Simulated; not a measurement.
# Ir2Y4, RPBE with spin-orbit coupling: a self-consistent calculation at fixed positions

Program: an electronic-structure code (development build), plane waves with its own PAW datasets. The cell is a known structure type with other elements put in, at an estimated volume. It was generated, and needn't be a real material.

## Input

Lengths are in Å, energies in eV and positions fractional. Keys for the starting density, mixing and convergence are left out.

```yaml
crystal:
  lattice:
    - [5.87445509, 0.0, 0.0]
    - [0.0, 5.87445509, 0.0]
    - [0.0, 0.0, 4.11867701]
  atoms:
    - { symbol: Ir, position: [0.0, 0.0, 0.0], spin: 1, spin_axis: [0.0, 0.0, 1.0] }
    - { symbol: Ir, position: [0.5, 0.5, 0.5], spin: 1, spin_axis: [0.0, 0.0, 1.0] }
    - { symbol: "Y", position: [0.3077, 0.3077, 0.0] }
    - { symbol: "Y", position: [0.1923, 0.8077, 0.5] }
    - { symbol: "Y", position: [0.6923, 0.6923, 0.0] }
    - { symbol: "Y", position: [0.8077, 0.1923, 0.5] }
kpoints:
  mp_grid: { grid: [3, 3, 5], shift: [0.0, 0.0, 0.5] }
magnetization:
  noncollinear: true
  spin_orbit: true
scf:
  occupations: { method: fermi_dirac }
hamiltonian:
  pseudopotentials: { kind: paw_fr }
  xc: rpbe
basis:
  ecutwfc: 420
```

## Result

- Free energy: -39386.8887 eV per cell, -6564.4814 eV per atom (its zero depends on the PAW datasets)
- Energy extrapolated to zero smearing: -39386.8335 eV per cell
- Valence electrons: 78
- k-points at the start of the run: 9
- Spin: spinor wavefunctions, with every site's spin moment under 0.01 μB

Electrons near each atom are the smooth valence density's integral over a sphere (radii in Å: Ir 1.40, Y 1.40). The spheres may overlap, only waves up to 11 Å⁻¹ are summed, and the values aren't ionic charges.

| Atom | Electrons |
|---|---|
| Ir 1 | 16.50 |
| Ir 2 | 16.50 |
| Y 3 | 9.25 |
| Y 4 | 9.25 |
| Y 5 | 9.25 |
| Y 6 | 9.25 |

Long-wave Fourier components of the smooth valence density, as its integral over the cell times exp(-iG·r), in electrons:

| h k l | d, Å | Re | Im |
|---|---|---|---|
| 1 1 0 | 4.154 | 29.4 | 0.00 |
| 1 -1 0 | 4.154 | 29.4 | 0.00 |
| 0 1 1 | 3.372 | 13.9 | 0.00 |
| 0 1 -1 | 3.372 | 13.9 | 0.00 |
| 1 0 1 | 3.372 | 13.9 | 0.00 |
| 1 0 -1 | 3.372 | 13.9 | 0.00 |
| 0 2 0 | 2.937 | 4.12 | 0.00 |
| 2 0 0 | 2.937 | 4.12 | 0.00 |
| 1 1 1 | 2.925 | -17.9 | 0.00 |
| 1 1 -1 | 2.925 | -17.9 | 0.00 |
| 1 -1 1 | 2.925 | 17.9 | 0.00 |
| 1 -1 -1 | 2.925 | 17.9 | 0.00 |
| 1 2 0 | 2.627 | 11.1 | 0.00 |
| 1 -2 0 | 2.627 | -11.1 | 0.00 |

This state isn't known to be the ground state.
